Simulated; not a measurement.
# Rb2PtCl6, a composed functional: a self-consistent calculation at fixed positions

Program: an electronic-structure code (development build), plane waves with its own PAW datasets. The cell matches entry 1010398 of the Crystallography Open Database, at 0.990 times its volume per atom.

## Input

Lengths are in Å, energies in eV and positions fractional. Keys for the starting density, mixing and convergence are left out.

```yaml
crystal:
  lattice:
    - [0.0, 4.925131, 4.925131]
    - [4.925131, 0.0, 4.925131]
    - [4.925131, 4.925131, 0.0]
  atoms:
    - { symbol: Rb, position: [0.25, 0.25, 0.25] }
    - { symbol: Rb, position: [0.75, 0.75, 0.75] }
    - { symbol: Pt, position: [0.0, 0.0, 0.0] }
    - { symbol: Cl, position: [0.76, 0.24, 0.24] }
    - { symbol: Cl, position: [0.24, 0.76, 0.24] }
    - { symbol: Cl, position: [0.24, 0.76, 0.76] }
    - { symbol: Cl, position: [0.76, 0.24, 0.76] }
    - { symbol: Cl, position: [0.24, 0.24, 0.76] }
    - { symbol: Cl, position: [0.76, 0.76, 0.24] }
kpoints:
  mp_grid: { grid: [2, 2, 2], shift: [0, 0, 0] }
magnetization:
  spin_polarized: false
scf:
  occupations: { method: fermi_dirac, width: 0.0164 }
hamiltonian:
  pseudopotentials: { kind: paw }
  xc: { exchange: pbe, correlation: pbe, exx: { coeff: 0.361 } }
basis:
  ecutwfc: 420
```

## Result

The hybrid ran on the mesh above. Its free energy and density were then corrected to a 3×3×3 mesh, by adding the change that a PBE run showed between the two meshes.

- Free energy: -25559.7812 eV per cell, -2839.9757 eV per atom (its zero depends on the PAW datasets)
- Valence electrons: 78
- k-points at the start of the run: 3
- Spin: not polarised

Electrons near each atom are the smooth valence density's integral over a sphere (radii in Å: Rb 1.40, Pt 1.40, Cl 1.28). The spheres may overlap, only waves up to 11 Å⁻¹ are summed, and the values aren't ionic charges.

| Atom | Electrons |
|---|---|
| Rb 1 | 7.46 |
| Rb 2 | 7.46 |
| Pt 3 | 17.00 |
| Cl 4 | 6.24 |
| Cl 5 | 6.24 |
| Cl 6 | 6.24 |
| Cl 7 | 6.24 |
| Cl 8 | 6.24 |
| Cl 9 | 6.24 |

Long-wave Fourier components of the smooth valence density, as its integral over the cell times exp(-iG·r), in electrons:

| h k l | d, Å | Re | Im |
|---|---|---|---|
| 0 0 1 | 5.687 | 17.5 | 0.00 |
| 0 1 0 | 5.687 | 17.5 | 0.00 |
| 1 0 0 | 5.687 | 17.5 | 0.00 |
| 1 1 1 | 5.687 | 17.5 | 0.00 |
| 0 1 1 | 4.925 | 12.5 | 0.00 |
| 1 0 1 | 4.925 | 12.5 | 0.00 |
| 1 1 0 | 4.925 | 12.5 | 0.00 |
| 0 1 -1 | 3.483 | 13.4 | 0.00 |
| 1 0 -1 | 3.483 | 13.4 | 0.00 |
| 1 1 2 | 3.483 | 13.4 | 0.00 |
| 1 2 1 | 3.483 | 13.4 | 0.00 |
| 1 -1 0 | 3.483 | 13.4 | 0.00 |
| 2 1 1 | 3.483 | 13.4 | 0.00 |
| 0 1 2 | 2.970 | 10.2 | 0.00 |

This state isn't known to be the ground state.
